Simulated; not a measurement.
# Y2Se6Ag2Ba2, r2SCAN: a self-consistent calculation at fixed positions

Program: an electronic-structure code (development build), plane waves with its own PAW datasets. The cell is strained, with displaced atoms. It was generated, and needn't be a real material.

## Input

Lengths are in Å, energies in eV and positions fractional. Keys for the starting density, mixing and convergence are left out.

```yaml
crystal:
  lattice:
    - [4.167326, -0.001371, 0.026215]
    - [2.085932, -6.896588, 0.010063]
    - [-0.065776, -0.004616, -10.499086]
  atoms:
    - { symbol: "Y", position: [0.995685, 0.008409, 0.995477] }
    - { symbol: "Y", position: [0.000997, 0.00479, 0.503209] }
    - { symbol: Se, position: [0.619655, 0.730432, 0.9543] }
    - { symbol: Se, position: [0.342322, 0.273159, 0.448779] }
    - { symbol: Se, position: [0.380731, 0.274981, 0.042864] }
    - { symbol: Se, position: [0.648261, 0.721616, 0.552382] }
    - { symbol: Ag, position: [0.510863, 0.937041, 0.742868] }
    - { symbol: Ag, position: [0.452984, 0.065313, 0.2489] }
    - { symbol: Se, position: [0.097785, 0.840471, 0.261626] }
    - { symbol: Se, position: [0.901399, 0.149943, 0.740561] }
    - { symbol: Ba, position: [0.234841, 0.519427, 0.752649] }
    - { symbol: Ba, position: [0.75725, 0.491544, 0.248549] }
kpoints:
  mp_grid: { grid: [5, 3, 2], shift: [0.5, 0.0, 0.5] }
magnetization:
  spin_polarized: false
scf:
  occupations: { method: fermi_dirac }
  lower_state_search: "off"
hamiltonian:
  pseudopotentials: { kind: paw }
  xc: r2scan
basis:
  ecutwfc: 500
```

## Result

- Free energy: -67746.0403 eV per cell, -5645.5034 eV per atom (its zero depends on the PAW datasets)
- Energy extrapolated to zero smearing: -67746.0403 eV per cell
- Valence electrons: 176
- k-points at the start of the run: 15
- Spin: not polarised

Electrons near each atom are the smooth valence density's integral over a sphere (radii in Å: Y 1.40, Se 1.40, Ag 1.40, Ba 1.40). The spheres may overlap, only waves up to 11 Å⁻¹ are summed, and the values aren't ionic charges.

| Atom | Electrons |
|---|---|
| Y 1 | 8.80 |
| Y 2 | 8.86 |
| Se 3 | 15.19 |
| Se 4 | 15.21 |
| Se 5 | 15.21 |
| Se 6 | 15.21 |
| Ag 7 | 18.32 |
| Ag 8 | 18.26 |
| Se 9 | 15.27 |
| Se 10 | 15.33 |
| Ba 11 | 7.36 |
| Ba 12 | 7.36 |

Long-wave Fourier components of the smooth valence density, as its integral over the cell times exp(-iG·r), in electrons:

| h k l | d, Å | Re | Im |
|---|---|---|---|
| 0 0 1 | 10.498 | -2.10 | 0.85 |
| 0 1 0 | 6.896 | 42.5 | 0.07 |
| 0 1 1 | 5.766 | -8.95 | 0.57 |
| 0 1 -1 | 5.761 | 6.31 | -1.79 |
| 0 0 2 | 5.249 | -11.3 | -0.82 |
| 0 1 2 | 4.179 | -24.4 | -2.34 |
| 0 1 -2 | 4.175 | -23.5 | -0.66 |
| 1 1 0 | 3.990 | -24.2 | -3.31 |
| 1 0 0 | 3.988 | -27.3 | -3.54 |
| 1 1 -1 | 3.744 | -14.4 | -0.08 |
| 1 0 -1 | 3.744 | 16.4 | 1.07 |
| 1 1 1 | 3.715 | 18.7 | 2.62 |
| 1 0 1 | 3.713 | -26.0 | 0.17 |
| 0 0 3 | 3.499 | 8.64 | 1.53 |

This state isn't known to be the ground state.
